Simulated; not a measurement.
# Au5Eu, PBE: a self-consistent calculation at fixed positions

Program: an electronic-structure code (development build), plane waves with its own PAW datasets. The cell is strained, with displaced atoms. It was generated, and needn't be a real material.

## Input

Lengths are in Å, energies in eV and positions fractional. Keys for the starting density, mixing and convergence are left out.

```yaml
crystal:
  lattice:
    - [5.617645, -0.040764, 0.048343]
    - [-2.844125, 4.999546, 0.137121]
    - [0.039665, 0.15281, 4.549774]
  atoms:
    - { symbol: Au, position: [0.319123, 0.607722, 0.96279] }
    - { symbol: Au, position: [0.585587, 0.30058, 0.957616] }
    - { symbol: Eu, position: [0.003926, 0.938351, 0.955439] }
    - { symbol: Au, position: [0.537503, 0.896656, 0.49285] }
    - { symbol: Au, position: [0.493432, 0.493352, 0.437521] }
    - { symbol: Au, position: [0.985593, 0.464395, 0.530901] }
kpoints:
  mp_grid: { grid: [4, 4, 4], shift: [0.0, 0.0, 0.5] }
magnetization:
  spin_polarized: false
scf:
  occupations: { method: fermi_dirac }
  lower_state_search: "off"
hamiltonian:
  pseudopotentials: { kind: paw }
  xc: pbe
basis:
  ecutwfc: 420
```

## Result

- Free energy: -74506.0246 eV per cell, -12417.6708 eV per atom (its zero depends on the PAW datasets)
- Energy extrapolated to zero smearing: -74505.5368 eV per cell
- Valence electrons: 112
- k-points at the start of the run: 32
- Spin: not polarised

Electrons near each atom are the smooth valence density's integral over a sphere (radii in Å: Au 1.40, Eu 1.40). The spheres may overlap, only waves up to 11 Å⁻¹ are summed, and the values aren't ionic charges.

| Atom | Electrons |
|---|---|
| Au 1 | 18.08 |
| Au 2 | 17.92 |
| Eu 3 | 14.67 |
| Au 4 | 18.20 |
| Au 5 | 18.31 |
| Au 6 | 17.90 |

Long-wave Fourier components of the smooth valence density, as the integral over the cell of the density times exp(-iG·r), in electrons:

| h k l | d, Å | Re | Im |
|---|---|---|---|
| 0 1 0 | 4.971 | -23.5 | 5.26 |
| 1 -1 0 | 4.922 | -4.96 | 8.84 |
| 1 0 0 | 4.859 | -22.1 | -2.04 |
| 0 0 1 | 4.542 | -2.43 | 7.48 |
| 0 1 1 | 3.469 | 10.9 | -3.29 |
| 1 0 1 | 3.400 | 6.80 | -2.24 |
| 1 -1 -1 | 3.366 | 10.7 | -9.86 |
| 1 -1 1 | 3.310 | 13.9 | -21.2 |
| 0 1 -1 | 3.248 | 8.55 | -5.80 |
| 1 0 -1 | 3.241 | 5.08 | -15.2 |
| 1 -2 0 | 2.873 | 25.5 | -4.51 |
| 1 1 0 | 2.835 | 17.0 | 8.50 |
| 2 -1 0 | 2.808 | 9.21 | -7.74 |
| 0 2 0 | 2.485 | 20.8 | 16.1 |

This state isn't known to be the ground state. Spin polarisation was switched off, and a magnetic state may lie much lower.
